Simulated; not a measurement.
# Pd2S2, r2SCAN: a self-consistent calculation at fixed positions

Program: an electronic-structure code (development build), plane waves with its own PAW datasets. The cell is a known structure type with other elements put in, at an estimated volume. It was generated, and needn't be a real material.

## Input

Lengths are in Å, energies in eV and positions fractional. Keys for the starting density, mixing and convergence are left out.

```yaml
crystal:
  lattice:
    - [2.83514442, 2.83514442, 0.0]
    - [-2.83514442, 2.83514442, 0.0]
    - [0.0, 0.0, 5.67028883]
  atoms:
    - { symbol: Pd, position: [0.0, 0.0, 0.0], spin: 2.0 }
    - { symbol: Pd, position: [0.5, 0.5, 0.5], spin: 2.0 }
    - { symbol: S, position: [0.5, 0.0, 0.25] }
    - { symbol: S, position: [0.0, 0.5, 0.75] }
kpoints:
  mp_grid: { grid: [5, 5, 3], shift: [0.0, 0.0, 0.0] }
magnetization:
  spin_polarized: true
scf:
  occupations: { method: fermi_dirac }
hamiltonian:
  pseudopotentials: { kind: paw }
  xc: r2scan
basis:
  ecutwfc: 500
```

## Result

- Free energy: -15783.1843 eV per cell, -3945.7961 eV per atom (its zero depends on the PAW datasets)
- Energy extrapolated to zero smearing: -15783.1033 eV per cell
- Valence electrons: 48
- k-points at the start of the run: 12
- Spin: collinear, with every site's spin moment under 0.01 μB

Electrons near each atom are the smooth valence density's integral over a sphere (radii in Å: Pd 1.40, S 1.32). The spheres may overlap, only waves up to 11 Å⁻¹ are summed, and the values aren't ionic charges.

| Atom | Electrons |
|---|---|
| Pd 1 | 17.18 |
| Pd 2 | 17.18 |
| S 3 | 5.27 |
| S 4 | 5.27 |

Long-wave Fourier components of the smooth valence density, as the integral over the cell of the density times exp(-iG·r), in electrons:

| h k l | d, Å | Re | Im |
|---|---|---|---|
| 0 1 1 | 3.274 | 24.7 | -5.85 |
| 0 1 -1 | 3.274 | 24.7 | 5.85 |
| 1 0 1 | 3.274 | 24.7 | 5.85 |
| 1 0 -1 | 3.274 | 24.7 | -5.85 |
| 1 1 0 | 2.835 | 17.6 | 0.00 |
| 1 -1 0 | 2.835 | 17.6 | 0.00 |
| 0 0 2 | 2.835 | 17.6 | 0.00 |
| 0 2 0 | 2.005 | 16.5 | 0.00 |
| 2 0 0 | 2.005 | 16.5 | 0.00 |
| 1 1 2 | 2.005 | 16.5 | 0.00 |
| 1 1 -2 | 2.005 | 16.5 | 0.00 |
| 1 -1 2 | 2.005 | 16.5 | 0.00 |
| 1 -1 -2 | 2.005 | 16.5 | 0.00 |
| 1 2 1 | 1.710 | 11.3 | 0.46 |

This state isn't known to be the ground state.
